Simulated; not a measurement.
# Cu4Sb4S8, a composed functional: a self-consistent calculation at fixed positions

Program: an electronic-structure code (development build), plane waves with its own PAW datasets. The cell matches entry 1011192 of the Crystallography Open Database, at 0.985 times its volume per atom.

## Input

Lengths are in Å, energies in eV and positions fractional. Keys for the starting density, mixing and convergence are left out.

```yaml
crystal:
  lattice:
    - [5.97800989, 0.0, 0.0]
    - [0.0, 3.76511142, 0.0]
    - [0.0, 0.0, 14.38384004]
  atoms:
    - { symbol: Cu, position: [0.75, 0.75, 0.175] }
    - { symbol: Cu, position: [0.75, 0.25, 0.675] }
    - { symbol: Cu, position: [0.25, 0.75, 0.325] }
    - { symbol: Cu, position: [0.25, 0.25, 0.825] }
    - { symbol: Sb, position: [0.228, 0.25, 0.0625] }
    - { symbol: Sb, position: [0.272, 0.75, 0.5625] }
    - { symbol: Sb, position: [0.728, 0.25, 0.4375] }
    - { symbol: Sb, position: [0.772, 0.75, 0.9375] }
    - { symbol: S, position: [0.625, 0.25, 0.097] }
    - { symbol: S, position: [0.875, 0.75, 0.597] }
    - { symbol: S, position: [0.125, 0.25, 0.403] }
    - { symbol: S, position: [0.375, 0.75, 0.903] }
    - { symbol: S, position: [0.125, 0.75, 0.175] }
    - { symbol: S, position: [0.375, 0.25, 0.675] }
    - { symbol: S, position: [0.625, 0.75, 0.325] }
    - { symbol: S, position: [0.875, 0.25, 0.825] }
kpoints:
  mp_grid: { grid: [3, 5, 2], shift: [0.0, 0.5, 0.5] }
magnetization:
  spin_polarized: false
scf:
  occupations: { method: gaussian, width: 0.1339 }
  lower_state_search: "off"
hamiltonian:
  pseudopotentials: { kind: paw }
  xc:
    exchange: { pbe: { weight: 1.0, kappa: 0.781, mu: 0.2026 } }
    correlation: pbe
basis:
  ecutwfc: 420
```

## Result

- Free energy: -59541.1068 eV per cell, -3721.3192 eV per atom (its zero depends on the PAW datasets)
- Energy extrapolated to zero smearing: -59541.1068 eV per cell
- Valence electrons: 184
- k-points at the start of the run: 6
- Spin: not polarised

Electrons near each atom are the smooth valence density's integral over a sphere (radii in Å: Cu 1.40, Sb 1.40, S 1.32). The spheres may overlap, only waves up to 11 Å⁻¹ are summed, and the values aren't ionic charges.

| Atom | Electrons |
|---|---|
| Cu 1 | 18.81 |
| Cu 2 | 18.81 |
| Cu 3 | 18.81 |
| Cu 4 | 18.81 |
| Sb 5 | 13.02 |
| Sb 6 | 13.02 |
| Sb 7 | 13.02 |
| Sb 8 | 13.02 |
| S 9 | 5.42 |
| S 10 | 5.42 |
| S 11 | 5.42 |
| S 12 | 5.42 |
| S 13 | 5.45 |
| S 14 | 5.45 |
| S 15 | 5.45 |
| S 16 | 5.45 |

Long-wave Fourier components of the smooth valence density, as its integral over the cell times exp(-iG·r), in electrons:

| h k l | d, Å | Re | Im |
|---|---|---|---|
| 0 0 2 | 7.192 | -9.70 | 0.00 |
| 1 0 1 | 5.520 | 1.39 | 0.00 |
| 1 0 -1 | 5.520 | 1.39 | 0.00 |
| 1 0 2 | 4.597 | 23.8 | 0.00 |
| 1 0 -2 | 4.597 | -23.8 | 0.00 |
| 1 0 3 | 3.740 | -4.94 | 0.00 |
| 1 0 -3 | 3.740 | -4.94 | 0.00 |
| 0 1 1 | 3.642 | 44.9 | 0.00 |
| 0 1 -1 | 3.642 | -44.9 | 0.00 |
| 0 0 4 | 3.596 | -33.6 | 0.00 |
| 1 1 1 | 3.111 | -50.1 | 0.00 |
| 1 1 -1 | 3.111 | -50.1 | 0.00 |
| 1 -1 1 | 3.111 | 50.1 | 0.00 |
| 1 -1 -1 | 3.111 | 50.1 | 0.00 |

This state isn't known to be the ground state.
